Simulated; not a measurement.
# Te2Na4, PBE: a self-consistent calculation at fixed positions

Program: an electronic-structure code (development build), plane waves with its own PAW datasets. The cell is strained, with displaced atoms. It was generated, and needn't be a real material.

## Input

Lengths are in Å, energies in eV and positions fractional. Keys for the starting density, mixing and convergence are left out.

```yaml
crystal:
  lattice:
    - [-3.759122, -0.002593, 3.759007]
    - [3.755168, 0.008386, 3.755052]
    - [0.010978, 7.503577, 0.005793]
  atoms:
    - { symbol: Te, position: [0.990732, 0.01002, 0.986992] }
    - { symbol: Te, position: [0.484678, 0.50169, 0.49632] }
    - { symbol: Na, position: [0.996579, 0.503554, 0.2431] }
    - { symbol: Na, position: [0.497985, 0.998379, 0.76033] }
    - { symbol: Na, position: [0.99307, 0.498587, 0.751225] }
    - { symbol: Na, position: [0.5009, 0.988107, 0.25826] }
kpoints:
  mp_grid: { grid: [4, 4, 3], shift: [0.0, 0.0, 0.5] }
magnetization:
  spin_polarized: false
scf:
  occupations: { method: fermi_dirac, width: 0.0691 }
  lower_state_search: "off"
hamiltonian:
  pseudopotentials: { kind: paw }
  xc: pbe
basis:
  ecutwfc: 420
```

## Result

- Free energy: -19911.1236 eV per cell, -3318.5206 eV per atom (its zero depends on the PAW datasets)
- Energy extrapolated to zero smearing: -19911.1236 eV per cell
- Valence electrons: 68
- k-points at the start of the run: 26
- Spin: not polarised

Electrons near each atom are the smooth valence density's integral over a sphere (radii in Å: Te 1.40, Na 1.40). The spheres may overlap, only waves up to 11 Å⁻¹ are summed, and the values aren't ionic charges.

| Atom | Electrons |
|---|---|
| Te 1 | 14.15 |
| Te 2 | 14.14 |
| Na 3 | 8.20 |
| Na 4 | 8.21 |
| Na 5 | 8.21 |
| Na 6 | 8.20 |

Long-wave Fourier components of the smooth valence density, as its integral over the cell times exp(-iG·r), in electrons:

| h k l | d, Å | Re | Im |
|---|---|---|---|
| 0 0 1 | 7.503 | 0.47 | 0.87 |
| 1 0 0 | 5.316 | 0.03 | -0.06 |
| 0 1 0 | 5.311 | -0.04 | 0.07 |
| 0 1 1 | 4.341 | 25.0 | 0.38 |
| 1 0 -1 | 4.340 | 24.8 | 0.60 |
| 1 0 1 | 4.336 | 24.6 | 3.20 |
| 0 1 -1 | 4.328 | 23.4 | -2.22 |
| 1 -1 0 | 3.757 | -6.38 | 2.56 |
| 1 1 0 | 3.757 | -6.28 | -0.12 |
| 0 0 2 | 3.752 | -6.32 | 3.52 |
| 1 -1 -1 | 3.364 | -0.92 | -0.47 |
| 1 1 1 | 3.361 | -0.36 | -0.32 |
| 1 1 -1 | 3.357 | -0.51 | -1.50 |
| 1 -1 1 | 3.356 | -0.06 | 0.67 |

This state isn't known to be the ground state.
